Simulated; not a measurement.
# Ni2Cl2O2, PBE +U: a self-consistent calculation at fixed positions

Program: an electronic-structure code (development build), plane waves with its own PAW datasets. The cell is a known structure type with other elements put in, at an estimated volume. It was generated, and needn't be a real material.

## Input

Lengths are in Å, energies in eV and positions fractional. Keys for the starting density, mixing and convergence are left out.

```yaml
crystal:
  lattice:
    - [3.689024, 0.0, 0.0]
    - [0.0, 3.289947, 0.0]
    - [0.0, 0.0, 7.816059]
  atoms:
    - { symbol: Ni, position: [0.0, 0.5, 0.122] }
    - { symbol: Ni, position: [0.5, 0.0, 0.878] }
    - { symbol: Cl, position: [0.0, 0.0, 0.32] }
    - { symbol: Cl, position: [0.5, 0.5, 0.68] }
    - { symbol: O, position: [0.0, 0.0, 0.935] }
    - { symbol: O, position: [0.5, 0.5, 0.065] }
kpoints:
  mp_grid: { grid: [5, 6, 3], shift: [0.5, 0.0, 0.5] }
magnetization:
  spin_polarized: true
scf:
  occupations: { method: fermi_dirac }
hamiltonian:
  pseudopotentials: { kind: paw }
  xc: pbe
  hubbard:
    projectors: all-electron-ortho-atomic
    sites: [{ species: Ni, l: d, u: 2.61, j: 0.85 }]
    double_counting: amf
basis:
  ecutwfc: 420
```

## Result

- Free energy: -14972.9350 eV per cell, -2495.4892 eV per atom (its zero depends on the PAW datasets)
- Energy extrapolated to zero smearing: -14972.8978 eV per cell
- Valence electrons: 62
- k-points at the start of the run: 24
- Spin: collinear
- Total spin moment of the cell: about 2.0 μB

Electrons near each atom are the smooth valence density's integral over a sphere (radii in Å: Ni 1.38, Cl 1.28, O 0.95). The spheres may overlap, only waves up to 11 Å⁻¹ are summed, and the values aren't ionic charges. The spin moments are the program's own, from other spheres that don't overlap.

| Atom | Electrons | Spin moment, μB |
|---|---|---|
| Ni 1 | 17.94 | 0.96 |
| Ni 2 | 17.94 | 0.96 |
| Cl 3 | 6.22 | 0.04 |
| Cl 4 | 6.22 | 0.04 |
| O 5 | 5.60 | -0.07 |
| O 6 | 5.60 | -0.07 |

Long-wave Fourier components of the smooth valence density, as its integral over the cell times exp(-iG·r), in electrons:

| h k l | d, Å | Re | Im |
|---|---|---|---|
| 0 0 1 | 7.816 | 29.7 | 0.00 |
| 0 0 2 | 3.908 | 1.97 | 0.00 |
| 1 0 1 | 3.336 | 0.00 | -22.8 |
| 1 0 -1 | 3.336 | 0.00 | 22.8 |
| 0 1 1 | 3.032 | 0.00 | 15.7 |
| 0 1 -1 | 3.032 | 0.00 | -15.7 |
| 1 0 2 | 2.683 | 0.00 | -15.0 |
| 1 0 -2 | 2.683 | 0.00 | 15.0 |
| 0 0 3 | 2.605 | -8.60 | 0.00 |
| 0 1 2 | 2.517 | 0.00 | 34.0 |
| 0 1 -2 | 2.517 | 0.00 | -34.0 |
| 1 1 0 | 2.455 | -11.7 | 0.00 |
| 1 -1 0 | 2.455 | -11.7 | 0.00 |
| 1 1 1 | 2.342 | -12.1 | 0.00 |

This state isn't known to be the ground state.
